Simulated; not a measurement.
# Cl6KVAg2, a composed functional +U: a self-consistent calculation at fixed positions

Program: an electronic-structure code (development build), plane waves with its own PAW datasets. The cell is a known structure type with other elements put in, at an estimated volume. It was generated, and needn't be a real material.

## Input

Lengths are in Å, energies in eV and positions fractional. Keys for the starting density, mixing and convergence are left out.

```yaml
crystal:
  lattice:
    - [0.0, 4.761268, 4.761268]
    - [4.761268, 0.0, 4.761268]
    - [4.761268, 4.761268, 0.0]
  atoms:
    - { symbol: Cl, position: [0.785, 0.215, 0.215] }
    - { symbol: Cl, position: [0.215, 0.785, 0.215] }
    - { symbol: Cl, position: [0.215, 0.785, 0.785] }
    - { symbol: Cl, position: [0.785, 0.215, 0.785] }
    - { symbol: Cl, position: [0.215, 0.215, 0.785] }
    - { symbol: Cl, position: [0.785, 0.785, 0.215] }
    - { symbol: K, position: [0.5, 0.5, 0.5] }
    - { symbol: V, position: [0.0, 0.0, 0.0] }
    - { symbol: Ag, position: [0.25, 0.25, 0.25] }
    - { symbol: Ag, position: [0.75, 0.75, 0.75] }
kpoints:
  mp_grid: { grid: [4, 4, 4], shift: [0.0, 0.0, 0.0] }
magnetization:
  spin_polarized: false
scf:
  occupations: { method: cold, width: 0.0274 }
  lower_state_search: "off"
hamiltonian:
  pseudopotentials: { kind: paw }
  xc:
    exchange: { pbe: { weight: 1.0, kappa: 0.626, mu: 0.1775 } }
    correlation: pbesol
  hubbard:
    projectors: all-electron-ortho-atomic
    sites: [{ species: V, l: d, u_eff: 6.43 }]
basis:
  ecutwfc: 420
```

## Result

- Free energy: -25984.7400 eV per cell, -2598.4740 eV per atom (its zero depends on the PAW datasets)
- Energy extrapolated to zero smearing: -25984.7396 eV per cell
- Valence electrons: 102
- k-points at the start of the run: 8
- Spin: not polarised

Electrons near each atom are the smooth valence density's integral over a sphere (radii in Å: Cl 1.28, K 1.40, V 1.40, Ag 1.40). The spheres may overlap, only waves up to 11 Å⁻¹ are summed, and the values aren't ionic charges.

| Atom | Electrons |
|---|---|
| Cl 1 | 6.42 |
| Cl 2 | 6.42 |
| Cl 3 | 6.42 |
| Cl 4 | 6.42 |
| Cl 5 | 6.42 |
| Cl 6 | 6.42 |
| K 7 | 8.04 |
| V 8 | 14.33 |
| Ag 9 | 17.72 |
| Ag 10 | 17.72 |

Eigenvalues of the Hubbard occupation matrices (for one spin):

- V 8 3d: 0.37 0.37 0.37 0.40 0.40

Long-wave Fourier components of the smooth valence density, as its integral over the cell times exp(-iG·r), in electrons:

| h k l | d, Å | Re | Im |
|---|---|---|---|
| 0 0 1 | 5.498 | 11.2 | 0.00 |
| 0 1 0 | 5.498 | 11.2 | 0.00 |
| 1 0 0 | 5.498 | 11.2 | 0.00 |
| 1 1 1 | 5.498 | 11.2 | 0.00 |
| 0 1 1 | 4.761 | -2.74 | 0.00 |
| 1 0 1 | 4.761 | -2.74 | 0.00 |
| 1 1 0 | 4.761 | -2.74 | 0.00 |
| 1 2 1 | 3.367 | 35.1 | 0.00 |
| 2 1 1 | 3.367 | 35.1 | 0.00 |
| 0 1 -1 | 3.367 | 35.1 | 0.00 |
| 1 0 -1 | 3.367 | 35.1 | 0.00 |
| 1 1 2 | 3.367 | 35.1 | 0.00 |
| 1 -1 0 | 3.367 | 35.1 | 0.00 |
| 0 1 2 | 2.871 | 2.02 | 0.00 |

A later search on this cell and these settings reached a lower state, so the state above isn't the ground state.
